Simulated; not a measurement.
# Fe5Ga6ScTl, PBE: a self-consistent calculation at fixed positions

Program: an electronic-structure code (development build), plane waves with its own PAW datasets. The cell is a crystal's, with a point defect. It was generated, and needn't be a real material.

## Input

Lengths are in Å, energies in eV and positions fractional. Keys for the starting density, mixing and convergence are left out.

```yaml
crystal:
  lattice:
    - [-0.023115, -0.022383, 5.248063]
    - [4.412109, -4.542758, 2.623822]
    - [4.443619, 4.550976, -2.662728]
  atoms:
    - { symbol: Fe, position: [0.497574, 0.756505, 0.798567] }
    - { symbol: Fe, position: [0.577763, 0.260811, 0.262513] }
    - { symbol: Ga, position: [0.355808, 0.153205, 0.825411] }
    - { symbol: Ga, position: [0.686526, 0.818799, 0.154924] }
    - { symbol: Ga, position: [0.981235, 0.305651, 0.320591] }
    - { symbol: Ga, position: [0.022851, 0.69034, 0.660338] }
    - { symbol: Sc, position: [0.963461, 0.976028, 0.997573] }
    - { symbol: Ga, position: [0.2738, 0.67908, 0.38663] }
    - { symbol: Ga, position: [0.660537, 0.316443, 0.613373] }
    - { symbol: Fe, position: [0.567724, 0.941011, 0.497347] }
    - { symbol: Tl, position: [0.985097, 0.010374, 0.466156] }
    - { symbol: Fe, position: [0.490654, 0.511433, 0.006528] }
    - { symbol: Fe, position: [0.003353, 0.486643, 0.999398] }
kpoints:
  mp_grid: { grid: [4, 3, 3], shift: [0.0, 0.5, 0.5] }
magnetization:
  spin_polarized: false
scf:
  occupations: { method: fermi_dirac }
  lower_state_search: "off"
hamiltonian:
  pseudopotentials: { kind: paw }
  xc: pbe
basis:
  ecutwfc: 420
```

## Result

- Free energy: -58673.3962 eV per cell, -4513.3382 eV per atom (its zero depends on the PAW datasets)
- Energy extrapolated to zero smearing: -58673.0728 eV per cell
- Valence electrons: 182
- k-points at the start of the run: 19
- Spin: not polarised

Electrons near each atom are the smooth valence density's integral over a sphere (radii in Å: Fe 1.40, Ga 1.40, Sc 1.40, Tl 1.40). The spheres may overlap, only waves up to 11 Å⁻¹ are summed, and the values aren't ionic charges.

| Atom | Electrons |
|---|---|
| Fe 1 | 15.85 |
| Fe 2 | 16.22 |
| Ga 3 | 12.01 |
| Ga 4 | 12.34 |
| Ga 5 | 12.34 |
| Ga 6 | 12.22 |
| Sc 7 | 9.48 |
| Ga 8 | 12.25 |
| Ga 9 | 12.14 |
| Fe 10 | 15.75 |
| Tl 11 | 12.09 |
| Fe 12 | 15.60 |
| Fe 13 | 15.42 |

Long-wave Fourier components of the smooth valence density, as its integral over the cell times exp(-iG·r), in electrons:

| h k l | d, Å | Re | Im |
|---|---|---|---|
| 0 0 1 | 6.342 | -0.52 | -3.57 |
| 0 1 0 | 6.331 | -2.24 | 6.69 |
| 1 1 -1 | 4.559 | -20.3 | 1.97 |
| 0 1 -1 | 4.535 | -9.39 | 0.64 |
| 1 0 -1 | 4.532 | -14.2 | 4.71 |
| 1 0 0 | 4.526 | -17.5 | 13.3 |
| 1 1 0 | 4.497 | 4.87 | 6.72 |
| 0 1 1 | 4.428 | -40.2 | 4.27 |
| 1 1 -2 | 3.219 | -10.1 | 0.48 |
| 1 2 -1 | 3.204 | 23.0 | 8.52 |
| 1 -1 0 | 3.193 | -12.9 | 9.66 |
| 1 0 -2 | 3.190 | -11.4 | 5.13 |
| 1 0 1 | 3.183 | 9.22 | -9.45 |
| 1 -1 -1 | 3.176 | 11.8 | -0.57 |

This state isn't known to be the ground state.
